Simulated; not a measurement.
# Pd2Tl4, r2SCAN0: a self-consistent calculation at fixed positions

Program: an electronic-structure code (development build), plane waves with its own PAW datasets. The cell is a known structure type with other elements put in, at an estimated volume. It was generated, and needn't be a real material.

## Input

Lengths are in Å, energies in eV and positions fractional. Keys for the starting density, mixing and convergence are left out.

```yaml
crystal:
  lattice:
    - [0.0, 4.04847625, 4.04847625]
    - [4.04847625, 0.0, 4.04847625]
    - [4.04847625, 4.04847625, 0.0]
  atoms:
    - { symbol: Pd, position: [0.0, 0.0, 0.0] }
    - { symbol: Pd, position: [0.25, 0.25, 0.25] }
    - { symbol: Tl, position: [0.625, 0.625, 0.625] }
    - { symbol: Tl, position: [0.125, 0.625, 0.625] }
    - { symbol: Tl, position: [0.625, 0.625, 0.125] }
    - { symbol: Tl, position: [0.625, 0.125, 0.625] }
kpoints:
  mp_grid: { grid: [2, 2, 2], shift: [0, 0, 0] }
magnetization:
  spin_polarized: false
scf:
  occupations: { method: fermi_dirac }
hamiltonian:
  pseudopotentials: { kind: paw }
  xc: r2scan0
basis:
  ecutwfc: 500
```

## Result

The hybrid ran on the mesh above. Its free energy and density were then corrected to a 4×4×4 mesh, by adding the change that an r2SCAN run showed between the two meshes.

- Free energy: -59789.3770 eV per cell, -9964.8962 eV per atom (its zero depends on the PAW datasets)
- Valence electrons: 88
- k-points at the start of the run: 3
- Spin: not polarised

Electrons near each atom are the smooth valence density's integral over a sphere (radii in Å: Pd 1.40, Tl 1.40). The spheres may overlap, only waves up to 11 Å⁻¹ are summed, and the values aren't ionic charges.

| Atom | Electrons |
|---|---|
| Pd 1 | 17.09 |
| Pd 2 | 17.09 |
| Tl 3 | 11.47 |
| Tl 4 | 11.47 |
| Tl 5 | 11.47 |
| Tl 6 | 11.47 |

Long-wave Fourier components of the smooth valence density, as its integral over the cell times exp(-iG·r), in electrons:

| h k l | d, Å | Re | Im |
|---|---|---|---|
| 0 0 1 | 4.675 | 1.23 | -1.23 |
| 0 1 0 | 4.675 | 1.23 | -1.23 |
| 1 0 0 | 4.675 | 1.23 | -1.23 |
| 1 1 1 | 4.675 | 1.23 | 1.23 |
| 0 1 -1 | 2.863 | 22.6 | 0.00 |
| 1 0 -1 | 2.863 | 22.6 | 0.00 |
| 1 1 2 | 2.863 | 22.6 | 0.00 |
| 1 2 1 | 2.863 | 22.6 | 0.00 |
| 1 -1 0 | 2.863 | 22.6 | 0.00 |
| 2 1 1 | 2.863 | 22.6 | 0.00 |
| 0 1 2 | 2.441 | 17.2 | 17.2 |
| 0 2 1 | 2.441 | 17.2 | 17.2 |
| 1 0 2 | 2.441 | 17.2 | 17.2 |
| 1 1 -1 | 2.441 | 17.2 | -17.2 |

This state isn't known to be the ground state.
